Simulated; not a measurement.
# Ag6Sn2, PBE: a self-consistent calculation at fixed positions

Program: an electronic-structure code (development build), plane waves with its own PAW datasets. The cell matches entry 9011118 of the Crystallography Open Database, at 1.018 times its volume per atom.

## Input

Lengths are in Å, energies in eV and positions fractional. Keys for the starting density, mixing and convergence are left out.

```yaml
crystal:
  lattice:
    - [6.002652, 0.0, 0.0]
    - [0.0, 4.807955, 0.0]
    - [0.0, 0.0, 5.214402]
  atoms:
    - { symbol: Ag, position: [0.0, 0.25, 0.6631] }
    - { symbol: Ag, position: [0.5, 0.25, 0.6631] }
    - { symbol: Ag, position: [0.5, 0.75, 0.3369] }
    - { symbol: Ag, position: [0.0, 0.75, 0.3369] }
    - { symbol: Ag, position: [0.25, 0.75, 0.8277] }
    - { symbol: Ag, position: [0.75, 0.25, 0.1723] }
    - { symbol: Sn, position: [0.25, 0.25, 0.1687] }
    - { symbol: Sn, position: [0.75, 0.75, 0.8313] }
kpoints:
  mp_grid: { grid: [3, 4, 4], shift: [0.5, 0.0, 0.0] }
magnetization:
  spin_polarized: false
scf:
  occupations: { method: gaussian, width: 0.0312 }
  lower_state_search: "off"
hamiltonian:
  pseudopotentials: { kind: paw }
  xc: pbe
basis:
  ecutwfc: 420
```

## Result

- Free energy: -57591.9159 eV per cell, -7198.9895 eV per atom (its zero depends on the PAW datasets)
- Energy extrapolated to zero smearing: -57591.9150 eV per cell
- Valence electrons: 142
- k-points at the start of the run: 18
- Spin: not polarised

Electrons near each atom are the smooth valence density's integral over a sphere (radii in Å: Ag 1.40, Sn 1.40). The spheres may overlap, only waves up to 11 Å⁻¹ are summed, and the values aren't ionic charges.

| Atom | Electrons |
|---|---|
| Ag 1 | 18.08 |
| Ag 2 | 18.08 |
| Ag 3 | 18.08 |
| Ag 4 | 18.08 |
| Ag 5 | 18.07 |
| Ag 6 | 18.07 |
| Sn 7 | 12.23 |
| Sn 8 | 12.23 |

Long-wave Fourier components of the smooth valence density, as its integral over the cell times exp(-iG·r), in electrons:

| h k l | d, Å | Re | Im |
|---|---|---|---|
| 0 0 1 | 5.214 | -7.59 | 0.00 |
| 1 0 1 | 3.937 | 8.89 | 0.00 |
| 1 0 -1 | 3.937 | -8.89 | 0.00 |
| 1 1 0 | 3.753 | 9.70 | 0.00 |
| 1 -1 0 | 3.753 | -9.70 | 0.00 |
| 0 1 1 | 3.535 | 7.04 | 0.00 |
| 0 1 -1 | 3.535 | -7.04 | 0.00 |
| 1 1 1 | 3.046 | 3.90 | 0.00 |
| 1 1 -1 | 3.046 | 3.90 | 0.00 |
| 1 -1 1 | 3.046 | -3.90 | 0.00 |
| 1 -1 -1 | 3.046 | -3.90 | 0.00 |
| 2 0 0 | 3.001 | 8.99 | 0.00 |
| 0 0 2 | 2.607 | -40.7 | 0.00 |
| 2 0 1 | 2.601 | -40.8 | 0.00 |

This state isn't known to be the ground state.
